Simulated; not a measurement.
# Ga2B2Sn6, PBEsol: a self-consistent calculation at fixed positions

Program: an electronic-structure code (development build), plane waves with its own PAW datasets. The cell is a known structure type with other elements put in, then strained and with its atoms displaced. It was generated, and needn't be a real material.

## Input

Lengths are in Å, energies in eV and positions fractional. Keys for the starting density, mixing and convergence are left out.

```yaml
crystal:
  lattice:
    - [2.961331, 5.156207, 0.078705]
    - [-2.808107, 5.067743, -0.008529]
    - [0.039254, -3.36603, 6.011872]
  atoms:
    - { symbol: Ga, position: [0.979551, 0.985484, 0.97629] }
    - { symbol: Ga, position: [0.497668, 0.517919, 0.514743] }
    - { symbol: B, position: [0.288437, 0.229128, 0.753255] }
    - { symbol: B, position: [0.744062, 0.714857, 0.224121] }
    - { symbol: Sn, position: [0.578746, 0.938407, 0.717727] }
    - { symbol: Sn, position: [0.271364, 0.556109, 0.732965] }
    - { symbol: Sn, position: [0.949094, 0.203775, 0.746252] }
    - { symbol: Sn, position: [0.460296, 0.042895, 0.230278] }
    - { symbol: Sn, position: [0.75345, 0.424582, 0.265409] }
    - { symbol: Sn, position: [0.086117, 0.737471, 0.238154] }
kpoints:
  mp_grid: { grid: [4, 4, 3], shift: [0.0, 0.5, 0.0] }
magnetization:
  spin_polarized: false
scf:
  occupations: { method: fermi_dirac, width: 0.0745 }
  lower_state_search: "off"
hamiltonian:
  pseudopotentials: { kind: paw }
  xc: pbesol
basis:
  ecutwfc: 420
```

## Result

- Free energy: -43473.8823 eV per cell, -4347.3882 eV per atom (its zero depends on the PAW datasets)
- Energy extrapolated to zero smearing: -43473.8542 eV per cell
- Valence electrons: 116
- k-points at the start of the run: 24
- Spin: not polarised

Electrons near each atom are the smooth valence density's integral over a sphere (radii in Å: Ga 1.40, B 1.15, Sn 1.40). The spheres may overlap, only waves up to 11 Å⁻¹ are summed, and the values aren't ionic charges.

| Atom | Electrons |
|---|---|
| Ga 1 | 12.86 |
| Ga 2 | 12.89 |
| B 3 | 3.88 |
| B 4 | 3.88 |
| Sn 5 | 13.08 |
| Sn 6 | 12.81 |
| Sn 7 | 12.58 |
| Sn 8 | 12.75 |
| Sn 9 | 12.84 |
| Sn 10 | 12.57 |

Long-wave Fourier components of the smooth valence density, as its integral over the cell times exp(-iG·r), in electrons:

| h k l | d, Å | Re | Im |
|---|---|---|---|
| 0 0 1 | 6.033 | -2.36 | 2.74 |
| 1 0 0 | 4.940 | -2.45 | 1.73 |
| 1 1 -1 | 4.901 | 2.10 | -0.45 |
| 0 1 0 | 4.759 | 2.76 | 2.64 |
| 1 1 0 | 4.475 | 16.2 | 2.98 |
| 0 1 -1 | 4.384 | 12.8 | -4.19 |
| 1 0 -1 | 4.374 | 13.7 | -0.41 |
| 1 0 1 | 3.437 | 27.7 | 0.68 |
| 1 1 -2 | 3.366 | 18.3 | -6.40 |
| 0 1 1 | 3.311 | 27.6 | 3.51 |
| 0 0 2 | 3.016 | -32.9 | -6.40 |
| 2 1 -1 | 2.972 | -3.94 | 5.73 |
| 1 1 1 | 2.972 | -2.46 | 6.79 |
| 0 1 -2 | 2.951 | -5.00 | 1.99 |

This state isn't known to be the ground state.
